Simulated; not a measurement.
# Zn2Ge2Li4, PBE: a self-consistent calculation at fixed positions

Program: an electronic-structure code (development build), plane waves with its own PAW datasets. The cell is a crystal's, with a point defect. It was generated, and needn't be a real material.

## Input

Lengths are in Å, energies in eV and positions fractional. Keys for the starting density, mixing and convergence are left out.

```yaml
crystal:
  lattice:
    - [-3.08336, 6.168017, 3.078321]
    - [3.059745, -0.018714, 3.092133]
    - [3.03654, 3.058352, 0.004492]
  atoms:
    - { symbol: Zn, position: [0.384578, 0.066129, 0.751985] }
    - { symbol: Zn, position: [0.933019, 0.627328, 0.72562] }
    - { symbol: Ge, position: [0.306271, 0.744782, 0.461384] }
    - { symbol: Li, position: [0.782805, 0.214927, 0.518387] }
    - { symbol: Li, position: [0.955363, 0.926556, 0.025766] }
    - { symbol: Li, position: [0.495029, 0.489748, 0.003353] }
    - { symbol: Ge, position: [0.142639, 0.404297, 0.245379] }
    - { symbol: Li, position: [0.604516, 0.884504, 0.235344] }
kpoints:
  mp_grid: { grid: [3, 5, 5], shift: [0.5, 0.0, 0.0] }
magnetization:
  spin_polarized: false
scf:
  occupations: { method: fermi_dirac }
  lower_state_search: "off"
hamiltonian:
  pseudopotentials: { kind: paw }
  xc: pbe
basis:
  ecutwfc: 420
```

## Result

- Free energy: -16046.3536 eV per cell, -2005.7942 eV per atom (its zero depends on the PAW datasets)
- Energy extrapolated to zero smearing: -16046.3065 eV per cell
- Valence electrons: 64
- k-points at the start of the run: 38
- Spin: not polarised

Electrons near each atom are the smooth valence density's integral over a sphere (radii in Å: Zn 1.40, Ge 1.40, Li 1.40). The spheres may overlap, only waves up to 11 Å⁻¹ are summed, and the values aren't ionic charges.

| Atom | Electrons |
|---|---|
| Zn 1 | 11.42 |
| Zn 2 | 11.25 |
| Ge 3 | 13.17 |
| Li 4 | 2.88 |
| Li 5 | 3.01 |
| Li 6 | 2.95 |
| Ge 7 | 12.95 |
| Li 8 | 3.07 |

Long-wave Fourier components of the smooth valence density, as the integral over the cell of the density times exp(-iG·r), in electrons:

| h k l | d, Å | Re | Im |
|---|---|---|---|
| 1 0 0 | 7.111 | 3.76 | -20.1 |
| 0 1 0 | 3.726 | -5.41 | 7.79 |
| 1 0 1 | 3.696 | -5.58 | 4.51 |
| 0 1 1 | 3.681 | -4.00 | 0.61 |
| 1 -1 0 | 3.566 | -15.8 | -0.01 |
| 2 0 0 | 3.555 | -0.64 | 12.7 |
| 1 1 1 | 3.537 | -5.79 | -3.19 |
| 0 0 1 | 3.530 | -9.03 | 2.96 |
| 1 1 0 | 3.086 | -12.9 | 1.66 |
| 2 0 1 | 3.076 | -13.0 | 2.48 |
| 1 -1 -1 | 3.054 | -13.4 | 0.50 |
| 2 -1 0 | 2.831 | 9.55 | 9.98 |
| 2 1 1 | 2.822 | 5.16 | 6.34 |
| 1 0 -1 | 2.808 | 7.87 | 9.01 |

This state isn't known to be the ground state.
